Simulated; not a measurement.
# P8Ba6, PBE: a self-consistent calculation at fixed positions

Program: an electronic-structure code (development build), plane waves with its own PAW datasets. The cell is strained, with displaced atoms. It was generated, and needn't be a real material.

## Input

Lengths are in Å, energies in eV and positions fractional. Keys for the starting density, mixing and convergence are left out.

```yaml
crystal:
  lattice:
    - [-7.374859, 0.041674, 3.166639]
    - [-0.076619, 0.048016, 6.14826]
    - [-0.060002, 8.903904, 3.145319]
  atoms:
    - { symbol: P, position: [0.272862, 0.461907, 0.836855] }
    - { symbol: P, position: [0.672743, 0.630706, 0.109917] }
    - { symbol: P, position: [0.210487, 0.045107, 0.3168] }
    - { symbol: P, position: [0.800016, 0.583627, 0.652697] }
    - { symbol: P, position: [0.851542, 0.79154, 0.005437] }
    - { symbol: P, position: [0.165519, 0.691135, 0.014808] }
    - { symbol: P, position: [0.66079, 0.875944, 0.522372] }
    - { symbol: P, position: [0.35686, 0.103892, 0.458222] }
    - { symbol: Ba, position: [0.527753, 0.159511, 0.179091] }
    - { symbol: Ba, position: [0.464914, 0.843573, 0.853187] }
    - { symbol: Ba, position: [0.993727, 0.933033, 0.668683] }
    - { symbol: Ba, position: [0.013474, 0.549342, 0.344815] }
    - { symbol: Ba, position: [0.00528, 0.201326, 0.036219] }
    - { symbol: Ba, position: [0.47211, 0.510069, 0.492302] }
kpoints:
  mp_grid: { grid: [3, 4, 2], shift: [0.0, 0.5, 0.0] }
magnetization:
  spin_polarized: false
scf:
  occupations: { method: gaussian, width: 0.0277 }
  lower_state_search: "off"
hamiltonian:
  pseudopotentials: { kind: paw }
  xc: pbe
total_charge: -1
basis:
  ecutwfc: 420
```

## Result

- Free energy: -41743.1870 eV per cell, -2981.6562 eV per atom (its zero depends on the PAW datasets)
- Energy extrapolated to zero smearing: -41743.1856 eV per cell
- Valence electrons: 101
- k-points at the start of the run: 12
- Spin: not polarised

Electrons near each atom are the smooth valence density's integral over a sphere (radii in Å: P 1.39, Ba 1.40). The spheres may overlap, only waves up to 11 Å⁻¹ are summed, and the values aren't ionic charges.

| Atom | Electrons |
|---|---|
| P 1 | 4.46 |
| P 2 | 4.86 |
| P 3 | 4.81 |
| P 4 | 5.10 |
| P 5 | 4.89 |
| P 6 | 4.61 |
| P 7 | 5.25 |
| P 8 | 4.94 |
| Ba 9 | 7.51 |
| Ba 10 | 7.49 |
| Ba 11 | 7.45 |
| Ba 12 | 7.48 |
| Ba 13 | 7.47 |
| Ba 14 | 7.42 |

Long-wave Fourier components of the smooth valence density, as its integral over the cell times exp(-iG·r), in electrons:

| h k l | d, Å | Re | Im |
|---|---|---|---|
| 0 0 1 | 8.879 | 1.33 | -3.45 |
| 1 0 0 | 7.335 | -0.10 | -2.94 |
| 1 0 1 | 5.668 | 4.06 | 1.08 |
| 1 0 -1 | 5.642 | 5.86 | -0.40 |
| 1 1 1 | 5.471 | 2.55 | 5.72 |
| 1 1 0 | 5.419 | -8.58 | -0.54 |
| 0 1 1 | 5.377 | -8.53 | 1.79 |
| 0 1 0 | 5.338 | 1.81 | 8.74 |
| 0 0 2 | 4.439 | 8.50 | -1.47 |
| 1 1 2 | 4.147 | 5.80 | -9.76 |
| 0 1 2 | 4.101 | -6.07 | -2.45 |
| 1 1 -1 | 4.080 | -0.83 | -9.39 |
| 0 1 -1 | 4.050 | 12.6 | -2.20 |
| 1 0 2 | 3.806 | 11.7 | -1.57 |

This state isn't known to be the ground state.
